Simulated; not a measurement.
# F2, r2SCAN: a self-consistent calculation at fixed positions

Program: an electronic-structure code (development build), plane waves with its own PAW datasets. The cell is a known structure type with other elements put in, at an estimated volume. It was generated, and needn't be a real material.

## Input

Lengths are in Å, energies in eV and positions fractional. Keys for the starting density, mixing and convergence are left out.

```yaml
crystal:
  lattice:
    - [1.278413, 2.214272, 0.0]
    - [-1.278413, 2.214272, 0.0]
    - [0.0, 0.0, 4.126437]
  atoms:
    - { symbol: F, position: [0.33333, 0.33334, 0.25] }
    - { symbol: F, position: [0.66666, 0.66667, 0.75] }
kpoints:
  mp_grid: { grid: [8, 8, 4], shift: [0.0, 0.0, 0.0] }
magnetization:
  spin_polarized: false
scf:
  occupations: { method: gaussian, width: 0.022 }
  lower_state_search: "off"
hamiltonian:
  pseudopotentials: { kind: paw }
  xc: r2scan
basis:
  ecutwfc: 500
```

## Result

- Free energy: -1611.0001 eV per cell, -805.5001 eV per atom (its zero depends on the PAW datasets)
- Energy extrapolated to zero smearing: -1610.9976 eV per cell
- Valence electrons: 14
- k-points at the start of the run: 30
- Spin: not polarised

Electrons near each atom are the smooth valence density's integral over a sphere (radii in Å: F 0.96). The spheres may overlap, only waves up to 11 Å⁻¹ are summed, and the values aren't ionic charges.

| Atom | Electrons |
|---|---|
| F 1 | 6.26 |
| F 2 | 6.26 |

Long-wave Fourier components of the smooth valence density, as its integral over the cell times exp(-iG·r), in electrons:

| h k l | d, Å | Re | Im |
|---|---|---|---|
| 0 1 0 | 2.214 | -4.23 | 0.00 |
| 1 0 0 | 2.214 | -4.23 | 0.00 |
| 1 1 0 | 2.214 | -4.23 | 0.00 |
| 0 0 2 | 2.063 | -7.91 | 0.00 |
| 0 1 1 | 1.951 | -6.46 | 0.00 |
| 0 1 -1 | 1.951 | 6.46 | 0.00 |
| 1 0 1 | 1.951 | -6.46 | 0.00 |
| 1 0 -1 | 1.951 | 6.46 | 0.00 |
| 1 1 1 | 1.951 | 6.46 | 0.00 |
| 1 1 -1 | 1.951 | -6.46 | 0.00 |
| 0 1 2 | 1.510 | 2.62 | 0.00 |
| 0 1 -2 | 1.510 | 2.62 | 0.00 |
| 1 0 2 | 1.510 | 2.62 | 0.00 |
| 1 0 -2 | 1.510 | 2.62 | 0.00 |

This state isn't known to be the ground state.
